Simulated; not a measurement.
# TlBr6, B3LYP: a self-consistent calculation at fixed positions

Program: an electronic-structure code (development build), plane waves with its own PAW datasets. The system is an isolated atom, molecule or cluster in a periodic box.

## Input

Lengths are in Å, energies in eV and positions fractional. Keys for the starting density, mixing and convergence are left out.

```yaml
crystal:
  lattice:
    - [12.739869, 0.0, 0.0]
    - [0.0, 12.739869, 0.0]
    - [0.0, 0.0, 12.739869]
  atoms:
    - { symbol: Tl, position: [0.5, 0.5, 0.5] }
    - { symbol: Br, position: [0.710448361, 0.5, 0.5] }
    - { symbol: Br, position: [0.5, 0.710448361, 0.5] }
    - { symbol: Br, position: [0.289551639, 0.5, 0.5] }
    - { symbol: Br, position: [0.5, 0.289551639, 0.5] }
    - { symbol: Br, position: [0.5, 0.5, 0.710448361] }
    - { symbol: Br, position: [0.5, 0.5, 0.289551639] }
kpoints:
  mp_grid: { grid: [1, 1, 1], shift: [0, 0, 0] }
magnetization:
  spin_polarized: true
scf:
  occupations: { method: gaussian, width: 0.071 }
hamiltonian:
  pseudopotentials: { kind: paw }
  xc: b3lyp
basis:
  ecutwfc: 420
```

## Result

- Free energy: -28221.5026 eV per cell, -4031.6432 eV per atom (its zero depends on the PAW datasets)
- Energy extrapolated to zero smearing: -28221.5026 eV per cell
- Valence electrons: 55
- k-points at the start of the run: 1
- Spin: collinear
- Total spin moment of the cell: about 3.0 μB

Electrons near each atom are the smooth valence density's integral over a sphere (radii in Å: Tl 1.40, Br 1.40). The spheres may overlap, only waves up to 11 Å⁻¹ are summed, and the values aren't ionic charges. The spin moments are the program's own, from other spheres that don't overlap.

| Atom | Electrons | Spin moment, μB |
|---|---|---|
| Tl 1 | 11.24 | -0.01 |
| Br 2 | 5.88 | 0.38 |
| Br 3 | 5.88 | 0.38 |
| Br 4 | 5.88 | 0.38 |
| Br 5 | 5.88 | 0.38 |
| Br 6 | 5.88 | 0.38 |
| Br 7 | 5.88 | 0.38 |

Long-wave Fourier components of the smooth valence density, as its integral over the cell times exp(-iG·r), in electrons:

| h k l | d, Å | Re | Im |
|---|---|---|---|
| 0 0 1 | 12.740 | -42.2 | 0.00 |
| 0 1 0 | 12.740 | -42.2 | 0.00 |
| 1 0 0 | 12.740 | -42.2 | 0.00 |
| 0 1 1 | 9.008 | 30.7 | 0.01 |
| 0 1 -1 | 9.008 | 30.7 | 0.00 |
| 1 0 1 | 9.008 | 30.7 | 0.00 |
| 1 0 -1 | 9.008 | 30.7 | 0.01 |
| 1 1 0 | 9.008 | 30.7 | -0.01 |
| 1 -1 0 | 9.008 | 30.7 | 0.00 |
| 1 1 1 | 7.355 | -20.2 | 0.00 |
| 1 1 -1 | 7.355 | -20.2 | 0.00 |
| 1 -1 1 | 7.355 | -20.3 | 0.00 |
| 1 -1 -1 | 7.355 | -20.2 | 0.00 |
| 0 0 2 | 6.370 | 23.6 | 0.00 |

This state isn't known to be the ground state.
